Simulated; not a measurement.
# I4Tl2Ag2, PBE: a self-consistent calculation at fixed positions

Program: an electronic-structure code (development build), plane waves with its own PAW datasets. The cell is strained, with displaced atoms. It was generated, and needn't be a real material.

## Input

Lengths are in Å, energies in eV and positions fractional. Keys for the starting density, mixing and convergence are left out.

```yaml
crystal:
  lattice:
    - [-4.178876, 3.960081, 4.101904]
    - [4.021433, -3.987722, 3.96058]
    - [4.19592, 4.004766, -4.131999]
  atoms:
    - { symbol: I, position: [0.654048, 0.183626, 0.892355] }
    - { symbol: I, position: [0.201451, 0.3452, 0.516881] }
    - { symbol: I, position: [0.319453, 0.84494, 0.12788] }
    - { symbol: I, position: [0.83, 0.714668, 0.503836] }
    - { symbol: Tl, position: [0.300793, 0.275918, 0.047323] }
    - { symbol: Tl, position: [0.767498, 0.767635, 0.973372] }
    - { symbol: Ag, position: [0.224867, 0.750068, 0.505855] }
    - { symbol: Ag, position: [0.747755, 0.296378, 0.503071] }
kpoints:
  mp_grid: { grid: [3, 3, 3], shift: [0.0, 0.5, 0.0] }
magnetization:
  spin_polarized: false
scf:
  occupations: { method: fermi_dirac }
  lower_state_search: "off"
hamiltonian:
  pseudopotentials: { kind: paw }
  xc: pbe
basis:
  ecutwfc: 420
```

## Result

- Free energy: -68124.0030 eV per cell, -8515.5004 eV per atom (its zero depends on the PAW datasets)
- Energy extrapolated to zero smearing: -68124.0030 eV per cell
- Valence electrons: 132
- k-points at the start of the run: 14
- Spin: not polarised

Electrons near each atom are the smooth valence density's integral over a sphere (radii in Å: I 1.40, Tl 1.40, Ag 1.40). The spheres may overlap, only waves up to 11 Å⁻¹ are summed, and the values aren't ionic charges.

| Atom | Electrons |
|---|---|
| I 1 | 15.09 |
| I 2 | 15.09 |
| I 3 | 15.08 |
| I 4 | 15.13 |
| Tl 5 | 11.17 |
| Tl 6 | 11.15 |
| Ag 7 | 17.97 |
| Ag 8 | 17.89 |

Long-wave Fourier components of the smooth valence density, as its integral over the cell times exp(-iG·r), in electrons:

| h k l | d, Å | Re | Im |
|---|---|---|---|
| 1 0 -1 | 5.871 | -6.24 | 0.69 |
| 0 0 1 | 5.729 | -20.4 | 0.12 |
| 1 -1 0 | 5.706 | -20.3 | -12.5 |
| 0 1 -1 | 5.684 | 13.1 | -2.02 |
| 1 0 0 | 5.644 | -2.78 | -1.71 |
| 0 1 0 | 5.639 | -2.68 | 1.63 |
| 1 -1 -1 | 4.106 | 12.1 | 0.55 |
| 1 1 -1 | 4.029 | 2.33 | 1.77 |
| 1 -1 1 | 3.982 | 9.87 | 1.22 |
| 1 0 -2 | 3.379 | 36.1 | 4.03 |
| 2 -1 -1 | 3.361 | -24.4 | -2.74 |
| 1 1 -2 | 3.348 | 10.2 | 8.91 |
| 2 0 -1 | 3.327 | 5.87 | 4.04 |
| 0 1 -2 | 3.308 | -23.1 | 0.07 |

This state isn't known to be the ground state.
